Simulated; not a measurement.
# SiBaF6, r2SCAN: a self-consistent calculation at fixed positions

Program: an electronic-structure code (development build), plane waves with its own PAW datasets. The cell is strained, with displaced atoms. It was generated, and needn't be a real material.

## Input

Lengths are in Å, energies in eV and positions fractional. Keys for the starting density, mixing and convergence are left out.

```yaml
crystal:
  lattice:
    - [4.540557, 0.036541, -0.105704]
    - [-0.593382, 4.559448, 0.032871]
    - [-0.738712, -0.721857, 4.495111]
  atoms:
    - { symbol: Si, position: [0.028734, 0.003357, 0.019419] }
    - { symbol: Ba, position: [0.477522, 0.468374, 0.520826] }
    - { symbol: F, position: [0.760462, 0.748613, 0.074388] }
    - { symbol: F, position: [0.148102, 0.69465, 0.760937] }
    - { symbol: F, position: [0.728546, 0.069199, 0.729543] }
    - { symbol: F, position: [0.235574, 0.198363, 0.925303] }
    - { symbol: F, position: [0.276535, 0.913579, 0.213555] }
    - { symbol: F, position: [0.883565, 0.227197, 0.211934] }
kpoints:
  mp_grid: { grid: [4, 4, 4], shift: [0.0, 0.5, 0.0] }
magnetization:
  spin_polarized: false
scf:
  occupations: { method: fermi_dirac }
  lower_state_search: "off"
hamiltonian:
  pseudopotentials: { kind: paw }
  xc: r2scan
basis:
  ecutwfc: 500
```

## Result

- Free energy: -11470.8213 eV per cell, -1433.8527 eV per atom (its zero depends on the PAW datasets)
- Energy extrapolated to zero smearing: -11470.8213 eV per cell
- Valence electrons: 56
- k-points at the start of the run: 32
- Spin: not polarised

Electrons near each atom are the smooth valence density's integral over a sphere (radii in Å: Si 1.40, Ba 1.40, F 0.96). The spheres may overlap, only waves up to 11 Å⁻¹ are summed, and the values aren't ionic charges.

| Atom | Electrons |
|---|---|
| Si 1 | 11.45 |
| Ba 2 | 7.41 |
| F 3 | 6.87 |
| F 4 | 6.82 |
| F 5 | 6.83 |
| F 6 | 7.06 |
| F 7 | 7.02 |
| F 8 | 6.93 |

Long-wave Fourier components of the smooth valence density, as the integral over the cell of the density times exp(-iG·r), in electrons:

| h k l | d, Å | Re | Im |
|---|---|---|---|
| 0 1 0 | 4.510 | 8.08 | -0.53 |
| 0 0 1 | 4.480 | 9.97 | 0.87 |
| 1 0 0 | 4.415 | 3.74 | -1.89 |
| 1 0 -1 | 3.521 | 5.15 | 0.20 |
| 0 1 -1 | 3.455 | 8.08 | 3.38 |
| 1 -1 0 | 3.419 | 1.08 | 1.47 |
| 0 1 1 | 2.959 | 5.63 | -1.13 |
| 1 1 0 | 2.944 | 4.29 | 0.23 |
| 1 0 1 | 2.867 | 7.89 | -2.05 |
| 1 1 -1 | 2.779 | 6.74 | -4.20 |
| 1 -1 -1 | 2.772 | 7.78 | -0.42 |
| 1 -1 1 | 2.666 | 3.42 | -3.37 |
| 0 2 0 | 2.255 | -9.15 | -5.90 |
| 0 0 2 | 2.240 | -9.67 | -5.10 |

This state isn't known to be the ground state.
